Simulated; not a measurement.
# N4Zr4, BLYP: a self-consistent calculation at fixed positions

Program: an electronic-structure code (development build), plane waves with its own PAW datasets. The cell is a known structure type with other elements put in, then strained and with its atoms displaced. It was generated, and needn't be a real material.

## Input

Lengths are in Å, energies in eV and positions fractional. Keys for the starting density, mixing and convergence are left out.

```yaml
crystal:
  lattice:
    - [6.069559, -0.056413, -0.000769]
    - [-0.035572, 3.854639, -0.016433]
    - [-0.000621, -0.021053, 4.785957]
  atoms:
    - { symbol: "N", position: [0.04214, 0.205067, 0.624546] }
    - { symbol: "N", position: [0.437239, 0.731365, 0.087497] }
    - { symbol: "N", position: [0.514151, 0.270668, 0.915608] }
    - { symbol: "N", position: [0.978214, 0.811719, 0.344515] }
    - { symbol: Zr, position: [0.201162, 0.281114, 0.106242] }
    - { symbol: Zr, position: [0.342953, 0.705537, 0.650679] }
    - { symbol: Zr, position: [0.662174, 0.295157, 0.395596] }
    - { symbol: Zr, position: [0.842697, 0.672282, 0.853217] }
kpoints:
  mp_grid: { grid: [3, 5, 4], shift: [0.0, 0.0, 0.5] }
magnetization:
  spin_polarized: false
scf:
  occupations: { method: gaussian, width: 0.0178 }
  lower_state_search: "off"
hamiltonian:
  pseudopotentials: { kind: paw }
  xc: blyp
basis:
  ecutwfc: 420
```

## Result

- Free energy: -18328.9414 eV per cell, -2291.1177 eV per atom (its zero depends on the PAW datasets)
- Energy extrapolated to zero smearing: -18328.9407 eV per cell
- Valence electrons: 68
- k-points at the start of the run: 30
- Spin: not polarised

Electrons near each atom are the smooth valence density's integral over a sphere (radii in Å: N 1.02, Zr 1.40). The spheres may overlap, only waves up to 11 Å⁻¹ are summed, and the values aren't ionic charges.

| Atom | Electrons |
|---|---|
| N 1 | 4.66 |
| N 2 | 4.77 |
| N 3 | 4.79 |
| N 4 | 4.61 |
| Zr 5 | 10.27 |
| Zr 6 | 10.24 |
| Zr 7 | 10.05 |
| Zr 8 | 10.05 |

Long-wave Fourier components of the smooth valence density, as its integral over the cell times exp(-iG·r), in electrons:

| h k l | d, Å | Re | Im |
|---|---|---|---|
| 1 0 0 | 6.069 | -2.04 | -2.94 |
| 0 0 1 | 4.786 | 2.01 | 2.74 |
| 0 1 0 | 3.854 | -7.75 | -0.83 |
| 1 0 -1 | 3.759 | -1.35 | -4.08 |
| 1 0 1 | 3.757 | -1.81 | -3.59 |
| 1 -1 0 | 3.281 | 3.08 | -2.65 |
| 1 1 0 | 3.227 | 2.91 | -0.09 |
| 2 0 0 | 3.034 | -0.18 | 3.25 |
| 0 1 -1 | 3.014 | 5.15 | 2.56 |
| 0 1 1 | 2.989 | -9.86 | -2.04 |
| 1 -1 1 | 2.715 | 5.69 | -1.62 |
| 1 -1 -1 | 2.697 | 8.46 | 0.56 |
| 1 1 -1 | 2.685 | -15.6 | 1.51 |
| 1 1 1 | 2.666 | -9.32 | -0.47 |

This state isn't known to be the ground state.
